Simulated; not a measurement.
# Sn3Pr, PBE: a self-consistent calculation at fixed positions

Program: an electronic-structure code (development build), plane waves with its own PAW datasets. The cell is a known structure type with other elements put in, then strained and with its atoms displaced. It was generated, and needn't be a real material.

## Input

Lengths are in Å, energies in eV and positions fractional. Keys for the starting density, mixing and convergence are left out.

```yaml
crystal:
  lattice:
    - [4.484043, 0.001314, 0.031032]
    - [0.001314, 4.489755, 0.06271]
    - [0.031032, 0.06271, 4.544982]
  atoms:
    - { symbol: Sn, position: [0.905759, 0.496016, 0.532276] }
    - { symbol: Sn, position: [0.553189, 0.961455, 0.491742] }
    - { symbol: Sn, position: [0.478891, 0.443442, 0.995469] }
    - { symbol: Pr, position: [0.97261, 0.009657, 0.049418] }
kpoints:
  mp_grid: { grid: [4, 4, 4], shift: [0.5, 0.5, 0.0] }
magnetization:
  spin_polarized: false
scf:
  occupations: { method: fermi_dirac }
  lower_state_search: "off"
hamiltonian:
  pseudopotentials: { kind: paw }
  xc: pbe
basis:
  ecutwfc: 420
```

## Result

- Free energy: -25006.9929 eV per cell, -6251.7482 eV per atom (its zero depends on the PAW datasets)
- Energy extrapolated to zero smearing: -25006.8277 eV per cell
- Valence electrons: 55
- k-points at the start of the run: 32
- Spin: not polarised

Electrons near each atom are the smooth valence density's integral over a sphere (radii in Å: Sn 1.40, Pr 1.40). The spheres may overlap, only waves up to 11 Å⁻¹ are summed, and the values aren't ionic charges.

| Atom | Electrons |
|---|---|
| Sn 1 | 12.50 |
| Sn 2 | 12.53 |
| Sn 3 | 12.41 |
| Pr 4 | 10.68 |

Long-wave Fourier components of the smooth valence density, as its integral over the cell times exp(-iG·r), in electrons:

| h k l | d, Å | Re | Im |
|---|---|---|---|
| 0 0 1 | 4.543 | -2.19 | -0.80 |
| 0 1 0 | 4.489 | -1.67 | -1.98 |
| 1 0 0 | 4.484 | -3.27 | 9.51 |
| 0 1 1 | 3.238 | -2.08 | -9.63 |
| 1 0 1 | 3.213 | -2.15 | -7.91 |
| 1 1 0 | 3.173 | -2.00 | 0.53 |
| 1 -1 0 | 3.172 | -0.26 | -0.35 |
| 1 0 -1 | 3.170 | -1.33 | -7.36 |
| 0 1 -1 | 3.150 | -2.39 | -0.96 |
| 1 1 1 | 2.638 | 24.6 | 5.29 |
| 1 -1 -1 | 2.613 | 21.6 | 1.33 |
| 1 -1 1 | 2.589 | 24.0 | -2.72 |
| 1 1 -1 | 2.566 | 21.9 | 9.00 |
| 0 0 2 | 2.272 | 20.5 | -3.35 |

This state isn't known to be the ground state.
